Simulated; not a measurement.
# Yb2P2, PBE: a self-consistent calculation at fixed positions

Program: an electronic-structure code (development build), plane waves with its own PAW datasets. The cell is strained, with displaced atoms. It was generated, and needn't be a real material.

## Input

Lengths are in Å, energies in eV and positions fractional. Keys for the starting density, mixing and convergence are left out.

```yaml
crystal:
  lattice:
    - [-2.878347, -0.01679, 2.858379]
    - [2.84183, -0.020196, 2.821862]
    - [-0.003405, 5.685099, -0.036986]
  atoms:
    - { symbol: Yb, position: [0.012621, 0.996831, 0.484225] }
    - { symbol: Yb, position: [0.512899, 0.464018, 0.007245] }
    - { symbol: P, position: [0.990366, 0.971885, 0.991777] }
    - { symbol: P, position: [0.49729, 0.50044, 0.550943] }
kpoints:
  mp_grid: { grid: [5, 5, 3], shift: [0.5, 0.0, 0.5] }
magnetization:
  spin_polarized: true
scf:
  occupations: { method: fermi_dirac }
hamiltonian:
  pseudopotentials: { kind: paw }
  xc: pbe
basis:
  ecutwfc: 420
```

## Result

- Free energy: -29105.9579 eV per cell, -7276.4895 eV per atom (its zero depends on the PAW datasets)
- Energy extrapolated to zero smearing: -29105.8101 eV per cell
- Valence electrons: 58
- k-points at the start of the run: 38
- Spin: collinear, with every site's spin moment under 0.01 μB

Electrons near each atom are the smooth valence density's integral over a sphere (radii in Å: Yb 1.40, P 1.39). The spheres may overlap, only waves up to 11 Å⁻¹ are summed, and the values aren't ionic charges.

| Atom | Electrons |
|---|---|
| Yb 1 | 21.99 |
| Yb 2 | 22.04 |
| P 3 | 4.52 |
| P 4 | 4.53 |

Long-wave Fourier components of the smooth valence density, as its integral over the cell times exp(-iG·r), in electrons:

| h k l | d, Å | Re | Im |
|---|---|---|---|
| 0 0 1 | 5.685 | 0.28 | -1.60 |
| 1 0 0 | 4.056 | -0.01 | 0.17 |
| 0 1 0 | 4.005 | 0.42 | -3.34 |
| 1 0 -1 | 3.315 | -30.0 | 4.49 |
| 0 1 -1 | 3.289 | -29.5 | -2.28 |
| 1 0 1 | 3.289 | -30.0 | 1.42 |
| 0 1 1 | 3.258 | -29.8 | -5.35 |
| 1 -1 0 | 2.860 | 34.2 | -6.52 |
| 0 0 2 | 2.842 | 34.2 | 0.85 |
| 1 1 0 | 2.840 | 34.6 | 1.76 |
| 1 -1 1 | 2.556 | -0.86 | -4.83 |
| 1 1 -1 | 2.554 | -0.04 | 4.96 |
| 1 -1 -1 | 2.554 | -0.17 | -1.46 |
| 1 1 1 | 2.527 | -0.06 | 1.50 |

This state isn't known to be the ground state.
